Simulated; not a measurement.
# Tm4Co2Si4, r2SCAN: a self-consistent calculation at fixed positions

Program: an electronic-structure code (development build), plane waves with its own PAW datasets. The cell is a known structure type with other elements put in, then strained and with its atoms displaced. It was generated, and needn't be a real material.

## Input

Lengths are in Å, energies in eV and positions fractional. Keys for the starting density, mixing and convergence are left out.

```yaml
crystal:
  lattice:
    - [0.101564, 4.076096, 0.023173]
    - [5.16568, -1.911093, -0.039216]
    - [-0.311958, 1.979228, -8.659358]
  atoms:
    - { symbol: Tm, position: [0.967586, 0.660773, 0.654726] }
    - { symbol: Tm, position: [0.987312, 0.31282, 0.33614] }
    - { symbol: Co, position: [0.270487, 0.908086, 0.36389] }
    - { symbol: Co, position: [0.733226, 0.073635, 0.624173] }
    - { symbol: Si, position: [0.464094, 0.888109, 0.873308] }
    - { symbol: Si, position: [0.50149, 0.112899, 0.115101] }
    - { symbol: Si, position: [0.35721, 0.251646, 0.547423] }
    - { symbol: Si, position: [0.636857, 0.722044, 0.435367] }
    - { symbol: Tm, position: [0.18318, 0.253876, 0.889688] }
    - { symbol: Tm, position: [0.810595, 0.736711, 0.11334] }
kpoints:
  mp_grid: { grid: [5, 4, 2], shift: [0.5, 0.0, 0.5] }
magnetization:
  spin_polarized: false
scf:
  occupations: { method: fermi_dirac, width: 0.1478 }
  lower_state_search: standard
hamiltonian:
  pseudopotentials: { kind: paw }
  xc: r2scan
basis:
  ecutwfc: 500
```

## Result

- Free energy: -64513.5886 eV per cell, -6451.3589 eV per atom (its zero depends on the PAW datasets)
- Energy extrapolated to zero smearing: -64512.3972 eV per cell
- Valence electrons: 142
- k-points at the start of the run: 20
- Spin: not polarised

Electrons near each atom are the smooth valence density's integral over a sphere (radii in Å: Tm 1.40, Co 1.39, Si 1.40). The spheres may overlap, only waves up to 11 Å⁻¹ are summed, and the values aren't ionic charges.

| Atom | Electrons |
|---|---|
| Tm 1 | 20.98 |
| Tm 2 | 21.00 |
| Co 3 | 17.00 |
| Co 4 | 16.97 |
| Si 5 | 3.58 |
| Si 6 | 3.56 |
| Si 7 | 3.65 |
| Si 8 | 3.66 |
| Tm 9 | 20.98 |
| Tm 10 | 20.96 |

Long-wave Fourier components of the smooth valence density, as its integral over the cell times exp(-iG·r), in electrons:

| h k l | d, Å | Re | Im |
|---|---|---|---|
| 0 0 1 | 8.672 | -14.1 | -2.00 |
| 0 1 0 | 5.208 | 10.0 | -0.11 |
| 0 1 -1 | 4.538 | -12.9 | 0.23 |
| 0 1 1 | 4.396 | -0.17 | -1.98 |
| 0 0 2 | 4.336 | -7.74 | -0.76 |
| 1 0 0 | 3.785 | 39.5 | 4.88 |
| 1 0 1 | 3.746 | -6.28 | -3.82 |
| 1 -1 1 | 3.650 | 38.1 | 2.39 |
| 1 -1 0 | 3.646 | 0.83 | -0.53 |
| 0 1 -2 | 3.393 | -38.5 | -2.60 |
| 0 1 2 | 3.275 | 46.7 | 2.51 |
| 1 0 -1 | 3.245 | -5.93 | -3.39 |
| 1 0 2 | 3.173 | 43.9 | -0.94 |
| 1 -1 2 | 3.138 | -9.56 | -2.39 |

This state isn't known to be the ground state.
